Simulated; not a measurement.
# AuSe, PBE: a self-consistent calculation at fixed positions

Program: an electronic-structure code (development build), plane waves with its own PAW datasets. The cell is a known structure type with other elements put in, then strained and with its atoms displaced. It was generated, and needn't be a real material.

## Input

Lengths are in Å, energies in eV and positions fractional. Keys for the starting density, mixing and convergence are left out.

```yaml
crystal:
  lattice:
    - [-0.087447, 2.811313, 2.836948]
    - [2.751256, -0.065827, 2.815328]
    - [2.709654, 2.748091, -0.024225]
  atoms:
    - { symbol: Au, position: [0.995774, 0.996758, 0.988857] }
    - { symbol: Se, position: [0.286784, 0.225025, 0.238698] }
kpoints:
  mp_grid: { grid: [5, 6, 6], shift: [0.5, 0.0, 0.0] }
magnetization:
  spin_polarized: false
scf:
  occupations: { method: fermi_dirac }
  lower_state_search: "off"
hamiltonian:
  pseudopotentials: { kind: paw }
  xc: pbe
basis:
  ecutwfc: 420
```

## Result

- Free energy: -18617.8287 eV per cell, -9308.9144 eV per atom (its zero depends on the PAW datasets)
- Energy extrapolated to zero smearing: -18617.8046 eV per cell
- Valence electrons: 35
- k-points at the start of the run: 92
- Spin: not polarised

Electrons near each atom are the smooth valence density's integral over a sphere (radii in Å: Au 1.40, Se 1.40). The spheres may overlap, only waves up to 11 Å⁻¹ are summed, and the values aren't ionic charges.

| Atom | Electrons |
|---|---|
| Au 1 | 18.10 |
| Se 2 | 15.34 |

Long-wave Fourier components of the smooth valence density, as the integral over the cell of the density times exp(-iG·r), in electrons:

| h k l | d, Å | Re | Im |
|---|---|---|---|
| 1 0 0 | 3.309 | 10.0 | -10.8 |
| 0 1 0 | 3.275 | 14.3 | -11.0 |
| 0 0 1 | 3.210 | 13.1 | -10.4 |
| 1 1 1 | 3.173 | 12.2 | 12.6 |
| 1 1 0 | 2.838 | 0.66 | 1.29 |
| 1 0 1 | 2.810 | 0.69 | 2.73 |
| 0 1 1 | 2.772 | 0.79 | -1.35 |
| 1 -1 0 | 2.021 | 14.4 | -2.91 |
| 1 0 -1 | 1.999 | 14.5 | -2.62 |
| 0 1 -1 | 1.998 | 14.8 | 0.31 |
| 2 1 1 | 1.995 | 14.5 | -0.79 |
| 1 2 1 | 1.967 | 14.3 | 2.10 |
| 1 1 2 | 1.929 | 14.0 | 1.74 |
| 2 1 0 | 1.721 | 7.26 | 6.70 |

This state isn't known to be the ground state.
